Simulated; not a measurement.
# HgS4Bi, r2SCAN: a self-consistent calculation at fixed positions

Program: an electronic-structure code (development build), plane waves with its own PAW datasets. The cell is a known structure type with other elements put in, at an estimated volume. It was generated, and needn't be a real material.

## Input

Lengths are in Å, energies in eV and positions fractional. Keys for the starting density, mixing and convergence are left out.

```yaml
crystal:
  lattice:
    - [0.0, 0.0, 4.432482]
    - [5.875854, -5.875854, 2.216241]
    - [5.875854, 5.875854, -2.216241]
  atoms:
    - { symbol: Hg, position: [0.0, 0.0, 0.0] }
    - { symbol: S, position: [0.424, 0.014, 0.282] }
    - { symbol: S, position: [0.562, 0.282, 0.986] }
    - { symbol: S, position: [0.156, 0.986, 0.718] }
    - { symbol: S, position: [0.858, 0.718, 0.014] }
    - { symbol: Bi, position: [0.75, 0.5, 0.5] }
kpoints:
  mp_grid: { grid: [4, 2, 2], shift: [0.0, 0.5, 0.5] }
magnetization:
  spin_polarized: false
scf:
  occupations: { method: fermi_dirac }
  lower_state_search: "off"
hamiltonian:
  pseudopotentials: { kind: paw }
  xc: r2scan
basis:
  ecutwfc: 500
```

## Result

- Free energy: -29850.6385 eV per cell, -4975.1064 eV per atom (its zero depends on the PAW datasets)
- Energy extrapolated to zero smearing: -29850.3051 eV per cell
- Valence electrons: 59
- k-points at the start of the run: 8
- Spin: not polarised

Electrons near each atom are the smooth valence density's integral over a sphere (radii in Å: Hg 1.40, S 1.32, Bi 1.40). The spheres may overlap, only waves up to 11 Å⁻¹ are summed, and the values aren't ionic charges.

| Atom | Electrons |
|---|---|
| Hg 1 | 18.41 |
| S 2 | 4.82 |
| S 3 | 4.82 |
| S 4 | 4.82 |
| S 5 | 4.82 |
| Bi 6 | 12.45 |

Long-wave Fourier components of the smooth valence density, as its integral over the cell times exp(-iG·r), in electrons:

| h k l | d, Å | Re | Im |
|---|---|---|---|
| 0 0 1 | 8.310 | 13.9 | 0.00 |
| 0 1 0 | 8.310 | 13.9 | 0.00 |
| 0 1 1 | 5.876 | 25.5 | 0.00 |
| 0 1 -1 | 5.876 | 25.5 | 0.00 |
| 0 0 2 | 4.155 | 25.9 | 0.00 |
| 0 2 0 | 4.155 | 25.9 | 0.00 |
| 1 0 0 | 4.147 | 12.9 | 9.50 |
| 1 0 -1 | 4.147 | 12.9 | -9.50 |
| 1 1 0 | 4.147 | 12.9 | -9.50 |
| 1 1 -1 | 4.147 | 12.9 | 9.50 |
| 0 1 2 | 3.716 | -1.32 | 0.00 |
| 0 1 -2 | 3.716 | -4.07 | 0.00 |
| 0 2 1 | 3.716 | -4.07 | 0.00 |
| 0 2 -1 | 3.716 | -1.32 | 0.00 |

This state isn't known to be the ground state.
